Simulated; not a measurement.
# N2SbCs2, r2SCAN: a self-consistent calculation at fixed positions

Program: an electronic-structure code (development build), plane waves with its own PAW datasets. The cell is a known structure type with other elements put in, at an estimated volume. It was generated, and needn't be a real material.

## Input

Lengths are in Å, energies in eV and positions fractional. Keys for the starting density, mixing and convergence are left out.

```yaml
crystal:
  lattice:
    - [0.0, 4.336383, 0.0]
    - [4.336383, 0.0, 0.0]
    - [2.168192, 2.168192, -6.869866]
  atoms:
    - { symbol: "N", position: [0.25, 0.75, 0.5] }
    - { symbol: "N", position: [0.75, 0.25, 0.5] }
    - { symbol: Sb, position: [0.0, 0.0, 0.0] }
    - { symbol: Cs, position: [0.344, 0.344, 0.312] }
    - { symbol: Cs, position: [0.656, 0.656, 0.688] }
kpoints:
  mp_grid: { grid: [4, 4, 3], shift: [0.0, 0.0, 0.0] }
magnetization:
  spin_polarized: false
scf:
  occupations: { method: gaussian, width: 0.0353 }
  lower_state_search: "off"
hamiltonian:
  pseudopotentials: { kind: paw }
  xc: r2scan
basis:
  ecutwfc: 500
```

## Result

- Free energy: -18629.0455 eV per cell, -3725.8091 eV per atom (its zero depends on the PAW datasets)
- Energy extrapolated to zero smearing: -18629.0439 eV per cell
- Valence electrons: 43
- k-points at the start of the run: 17
- Spin: not polarised

Electrons near each atom are the smooth valence density's integral over a sphere (radii in Å: N 1.02, Sb 1.40, Cs 1.40). The spheres may overlap, only waves up to 11 Å⁻¹ are summed, and the values aren't ionic charges.

| Atom | Electrons |
|---|---|
| N 1 | 4.45 |
| N 2 | 4.45 |
| Sb 3 | 12.82 |
| Cs 4 | 6.77 |
| Cs 5 | 6.77 |

Long-wave Fourier components of the smooth valence density, as its integral over the cell times exp(-iG·r), in electrons:

| h k l | d, Å | Re | Im |
|---|---|---|---|
| 0 0 1 | 6.870 | -1.59 | 0.00 |
| 0 1 0 | 4.135 | 5.47 | 0.00 |
| 0 1 1 | 4.135 | 5.47 | 0.00 |
| 1 0 0 | 4.135 | 5.47 | 0.00 |
| 1 0 1 | 4.135 | 5.47 | 0.00 |
| 0 0 2 | 3.435 | 11.7 | 0.00 |
| 0 1 2 | 3.149 | 15.5 | 0.00 |
| 1 0 2 | 3.149 | 15.5 | 0.00 |
| 0 1 -1 | 3.149 | 15.5 | 0.00 |
| 1 0 -1 | 3.149 | 15.5 | 0.00 |
| 1 -1 0 | 3.066 | 8.22 | 0.00 |
| 1 1 1 | 3.066 | 8.22 | 0.00 |
| 1 1 0 | 2.800 | 12.7 | 0.00 |
| 1 1 2 | 2.800 | 12.7 | 0.00 |

This state isn't known to be the ground state.
